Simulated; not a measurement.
# Ag3Ge3Y3, r2SCAN: a self-consistent calculation at fixed positions

Program: an electronic-structure code (development build), plane waves with its own PAW datasets. The cell is a known structure type with other elements put in, at an estimated volume. It was generated, and needn't be a real material.

## Input

Lengths are in Å, energies in eV and positions fractional. Keys for the starting density, mixing and convergence are left out.

```yaml
crystal:
  lattice:
    - [3.558255, 6.163076, 0.0]
    - [-3.558255, 6.163076, 0.0]
    - [0.0, 0.0, 4.196937]
  atoms:
    - { symbol: Ag, position: [0.2498, 0.7502, 0.5] }
    - { symbol: Ag, position: [0.7502, 0.0, 0.5] }
    - { symbol: Ag, position: [0.0, 0.2498, 0.5] }
    - { symbol: Ge, position: [0.0, 0.0, 0.0] }
    - { symbol: Ge, position: [0.3333, 0.3334, 0.5] }
    - { symbol: Ge, position: [0.6667, 0.6666, 0.5] }
    - { symbol: "Y", position: [0.5825, 0.4175, 0.0] }
    - { symbol: "Y", position: [0.4175, 0.0, 0.0] }
    - { symbol: "Y", position: [0.0, 0.5825, 0.0] }
kpoints:
  mp_grid: { grid: [3, 3, 4], shift: [0.0, 0.0, 0.5] }
magnetization:
  spin_polarized: false
scf:
  occupations: { method: fermi_dirac }
  lower_state_search: "off"
hamiltonian:
  pseudopotentials: { kind: paw }
  xc: r2scan
basis:
  ecutwfc: 500
```

## Result

- Free energy: -47306.2708 eV per cell, -5256.2523 eV per atom (its zero depends on the PAW datasets)
- Energy extrapolated to zero smearing: -47306.2572 eV per cell
- Valence electrons: 132
- k-points at the start of the run: 8
- Spin: not polarised

Electrons near each atom are the smooth valence density's integral over a sphere (radii in Å: Ag 1.40, Ge 1.40, Y 1.40). The spheres may overlap, only waves up to 11 Å⁻¹ are summed, and the values aren't ionic charges.

| Atom | Electrons |
|---|---|
| Ag 1 | 18.18 |
| Ag 2 | 18.19 |
| Ag 3 | 18.18 |
| Ge 4 | 13.05 |
| Ge 5 | 13.14 |
| Ge 6 | 13.14 |
| Y 7 | 8.83 |
| Y 8 | 8.82 |
| Y 9 | 8.83 |

Long-wave Fourier components of the smooth valence density, as its integral over the cell times exp(-iG·r), in electrons:

| h k l | d, Å | Re | Im |
|---|---|---|---|
| 0 1 0 | 6.163 | 10.6 | 0.00 |
| 1 0 0 | 6.163 | 10.6 | 0.00 |
| 1 1 0 | 6.163 | 10.6 | 0.00 |
| 0 0 1 | 4.197 | -35.8 | 0.00 |
| 1 2 0 | 3.558 | 10.3 | 16.6 |
| 1 -1 0 | 3.558 | 10.3 | 16.6 |
| 2 1 0 | 3.558 | 10.3 | -16.6 |
| 0 1 1 | 3.469 | 2.67 | 0.00 |
| 0 1 -1 | 3.469 | 2.67 | 0.00 |
| 1 0 1 | 3.469 | 2.66 | 0.00 |
| 1 0 -1 | 3.469 | 2.66 | 0.00 |
| 1 1 1 | 3.469 | 2.66 | 0.00 |
| 1 1 -1 | 3.469 | 2.66 | 0.00 |
| 0 2 0 | 3.082 | -2.17 | 0.00 |

This state isn't known to be the ground state.
